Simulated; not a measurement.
# Cd2Gd, r2SCAN: a self-consistent calculation at fixed positions

Program: an electronic-structure code (development build), plane waves with its own PAW datasets. The cell is a known structure type with other elements put in, at an estimated volume. It was generated, and needn't be a real material.

## Input

Lengths are in Å, energies in eV and positions fractional. Keys for the starting density, mixing and convergence are left out.

```yaml
crystal:
  lattice:
    - [5.02554742, 0.0, 0.0]
    - [-2.51277421, 4.35225603, 0.0]
    - [0.0, 0.0, 3.43307774]
  atoms:
    - { symbol: Cd, position: [0.3333, 0.6667, 0.43] }
    - { symbol: Cd, position: [0.6667, 0.3333, 0.57] }
    - { symbol: Gd, position: [0.0, 0.0, 0.0] }
kpoints:
  mp_grid: { grid: [4, 4, 5], shift: [0.0, 0.0, 0.5] }
magnetization:
  spin_polarized: false
scf:
  occupations: { method: cold, width: 0.0151 }
hamiltonian:
  pseudopotentials: { kind: paw }
  xc: r2scan
basis:
  ecutwfc: 500
```

## Result

- Free energy: -25875.6094 eV per cell, -8625.2031 eV per atom (its zero depends on the PAW datasets)
- Energy extrapolated to zero smearing: -25875.6092 eV per cell
- Valence electrons: 58
- k-points at the start of the run: 42 (the crystal's symmetry wasn't imposed)
- Spin: not polarised

Electrons near each atom are the smooth valence density's integral over a sphere (radii in Å: Cd 1.40, Gd 1.40). The spheres may overlap, only waves up to 11 Å⁻¹ are summed, and the values aren't ionic charges.

| Atom | Electrons |
|---|---|
| Cd 1 | 18.81 |
| Cd 2 | 18.81 |
| Gd 3 | 15.85 |

Long-wave Fourier components of the smooth valence density, as its integral over the cell times exp(-iG·r), in electrons:

| h k l | d, Å | Re | Im |
|---|---|---|---|
| 0 1 0 | 4.352 | -2.88 | 0.00 |
| 1 -1 0 | 4.352 | -2.90 | 0.00 |
| 1 0 0 | 4.352 | -2.88 | 0.00 |
| 0 0 1 | 3.433 | -14.9 | 0.00 |
| 0 1 1 | 2.695 | 30.0 | 0.00 |
| 0 1 -1 | 2.695 | 11.7 | 0.00 |
| 1 -1 1 | 2.695 | 30.0 | 0.00 |
| 1 -1 -1 | 2.695 | 11.7 | 0.00 |
| 1 0 1 | 2.695 | 11.7 | 0.00 |
| 1 0 -1 | 2.695 | 30.0 | 0.00 |
| 1 -2 0 | 2.513 | 32.2 | 0.00 |
| 1 1 0 | 2.513 | 32.3 | 0.00 |
| 2 -1 0 | 2.513 | 32.2 | 0.00 |
| 0 2 0 | 2.176 | -2.57 | 0.00 |

This state isn't known to be the ground state.
